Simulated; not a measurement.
# P2Co2Nb7Mn, PBE: a self-consistent calculation at fixed positions

Program: an electronic-structure code (development build), plane waves with its own PAW datasets. The cell is a crystal's, with a point defect. It was generated, and needn't be a real material.

## Input

Lengths are in Å, energies in eV and positions fractional. Keys for the starting density, mixing and convergence are left out.

```yaml
crystal:
  lattice:
    - [5.964541, 0.085028, -0.160524]
    - [0.085028, 6.259317, -0.20506]
    - [-0.131085, -0.167453, 4.971848]
  atoms:
    - { symbol: P, position: [0.520543, 0.525503, 0.28085] }
    - { symbol: P, position: [0.524018, 0.451377, 0.751157] }
    - { symbol: Co, position: [0.974795, 0.987984, 0.260251] }
    - { symbol: Co, position: [0.973096, 0.014248, 0.779288] }
    - { symbol: Nb, position: [0.192568, 0.664953, 0.019756] }
    - { symbol: Nb, position: [0.378447, 0.164979, 0.940255] }
    - { symbol: Nb, position: [0.835461, 0.358888, 0.964294] }
    - { symbol: Nb, position: [0.684414, 0.835437, 0.98378] }
    - { symbol: Mn, position: [0.155605, 0.340667, 0.458335] }
    - { symbol: Nb, position: [0.331866, 0.816748, 0.493146] }
    - { symbol: Nb, position: [0.825975, 0.65355, 0.482712] }
    - { symbol: Nb, position: [0.647853, 0.106769, 0.540831] }
kpoints:
  mp_grid: { grid: [3, 3, 4], shift: [0.0, 0.5, 0.5] }
magnetization:
  spin_polarized: false
scf:
  occupations: { method: fermi_dirac }
  lower_state_search: "off"
hamiltonian:
  pseudopotentials: { kind: paw }
  xc: pbe
basis:
  ecutwfc: 420
```

## Result

- Free energy: -47527.3697 eV per cell, -3960.6141 eV per atom (its zero depends on the PAW datasets)
- Energy extrapolated to zero smearing: -47527.1490 eV per cell
- Valence electrons: 150
- k-points at the start of the run: 18
- Spin: not polarised

Electrons near each atom are the smooth valence density's integral over a sphere (radii in Å: P 1.39, Co 1.39, Nb 1.40, Mn 1.40). The spheres may overlap, only waves up to 11 Å⁻¹ are summed, and the values aren't ionic charges.

| Atom | Electrons |
|---|---|
| P 1 | 5.50 |
| P 2 | 5.61 |
| Co 3 | 17.17 |
| Co 4 | 17.34 |
| Nb 5 | 11.49 |
| Nb 6 | 11.58 |
| Nb 7 | 11.72 |
| Nb 8 | 11.68 |
| Mn 9 | 14.32 |
| Nb 10 | 11.65 |
| Nb 11 | 11.72 |
| Nb 12 | 11.81 |

Long-wave Fourier components of the smooth valence density, as its integral over the cell times exp(-iG·r), in electrons:

| h k l | d, Å | Re | Im |
|---|---|---|---|
| 0 1 0 | 6.247 | 21.9 | 0.94 |
| 1 0 0 | 5.957 | 21.2 | 5.48 |
| 0 0 1 | 4.959 | -2.00 | 3.25 |
| 1 1 0 | 4.367 | 9.60 | 6.66 |
| 1 -1 0 | 4.258 | 14.5 | 8.86 |
| 0 1 -1 | 4.014 | -6.21 | -4.43 |
| 1 0 -1 | 3.912 | 4.46 | 10.2 |
| 0 1 1 | 3.766 | 9.78 | 5.85 |
| 1 0 1 | 3.717 | -6.13 | -1.02 |
| 1 1 -1 | 3.422 | 7.68 | 1.70 |
| 1 -1 1 | 3.242 | 1.94 | -9.23 |
| 1 -1 -1 | 3.219 | -3.40 | -2.28 |
| 1 1 1 | 3.149 | 7.76 | 2.20 |
| 0 2 0 | 3.124 | 7.05 | 2.36 |

This state isn't known to be the ground state.
